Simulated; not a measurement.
# Co2S8Mo4, a composed functional: a self-consistent calculation at fixed positions

Program: an electronic-structure code (development build), plane waves with its own PAW datasets. The cell is a slab in vacuum. It was generated, and needn't be a real material.

## Input

Lengths are in Å, energies in eV and positions fractional. Keys for the starting density, mixing and convergence are left out.

```yaml
crystal:
  lattice:
    - [5.991967, 0.0, 0.0]
    - [-0.026615, 3.332692, 0.0]
    - [0.0, 0.0, 27.6698575]
  atoms:
    - { symbol: Co, position: [0.819335, 0.834606, 0.36435877] }
    - { symbol: Co, position: [0.311029, 0.370147, 0.58272033] }
    - { symbol: S, position: [0.949276, 0.344332, 0.30719349] }
    - { symbol: S, position: [0.502902, 0.927133, 0.51524109] }
    - { symbol: S, position: [0.641832, 0.349961, 0.42471052] }
    - { symbol: S, position: [0.169823, 0.907974, 0.63284431] }
    - { symbol: S, position: [0.183284, 0.906855, 0.40838446] }
    - { symbol: S, position: [0.660915, 0.364248, 0.61949853] }
    - { symbol: S, position: [0.481829, 0.839003, 0.31664893] }
    - { symbol: S, position: [0.984812, 0.409327, 0.5324189] }
    - { symbol: Mo, position: [0.85136, 0.817754, 0.47008058] }
    - { symbol: Mo, position: [0.385797, 0.423276, 0.69280651] }
    - { symbol: Mo, position: [0.253677, 0.375152, 0.46607533] }
    - { symbol: Mo, position: [0.779035, 0.912653, 0.68393834] }
kpoints:
  mp_grid: { grid: [3, 5, 1], shift: [0.0, 0.0, 0.0] }
magnetization:
  spin_polarized: false
scf:
  occupations: { method: fermi_dirac }
  lower_state_search: "off"
hamiltonian:
  pseudopotentials: { kind: paw }
  xc: { exchange: r2scan, correlation: pbe }
efield:
  axis: 3
  dipole_correction: true
  amplitude: -0.06
basis:
  ecutwfc: 500
```

## Result

- Free energy: -37374.3382 eV per cell, -2669.5956 eV per atom (its zero depends on the PAW datasets)
- Energy extrapolated to zero smearing: -37374.1281 eV per cell
- Valence electrons: 138
- k-points at the start of the run: 8
- Spin: not polarised

Electrons near each atom are the smooth valence density's integral over a sphere (radii in Å: Co 1.39, S 1.32, Mo 1.40). The spheres may overlap, only waves up to 11 Å⁻¹ are summed, and the values aren't ionic charges.

| Atom | Electrons |
|---|---|
| Co 1 | 16.39 |
| Co 2 | 16.58 |
| S 3 | 5.00 |
| S 4 | 5.42 |
| S 5 | 5.53 |
| S 6 | 5.40 |
| S 7 | 5.52 |
| S 8 | 5.36 |
| S 9 | 4.89 |
| S 10 | 5.50 |
| Mo 11 | 12.72 |
| Mo 12 | 12.21 |
| Mo 13 | 12.74 |
| Mo 14 | 12.25 |

Long-wave Fourier components of the smooth valence density, as the integral over the cell of the density times exp(-iG·r), in electrons:

| h k l | d, Å | Re | Im |
|---|---|---|---|
| 0 0 1 | 27.670 | -98.3 | 9.11 |
| 0 0 2 | 13.835 | 20.1 | -3.09 |
| 0 0 3 | 9.223 | 24.0 | -11.9 |
| 0 0 4 | 6.918 | -12.2 | 17.1 |
| 1 0 0 | 5.992 | -0.92 | 2.00 |
| 1 0 1 | 5.856 | 12.2 | -11.6 |
| 1 0 -1 | 5.856 | -15.8 | 17.3 |
| 0 0 5 | 5.534 | -14.8 | -7.41 |
| 1 0 2 | 5.498 | -15.1 | 3.91 |
| 1 0 -2 | 5.498 | 26.4 | -28.1 |
| 1 0 3 | 5.025 | 13.2 | 8.31 |
| 1 0 -3 | 5.025 | -22.1 | 22.0 |
| 0 0 6 | 4.612 | 16.1 | -1.62 |
| 1 0 4 | 4.529 | -7.90 | -7.04 |

This state isn't known to be the ground state. Spin polarisation was switched off, and a magnetic state may lie much lower.
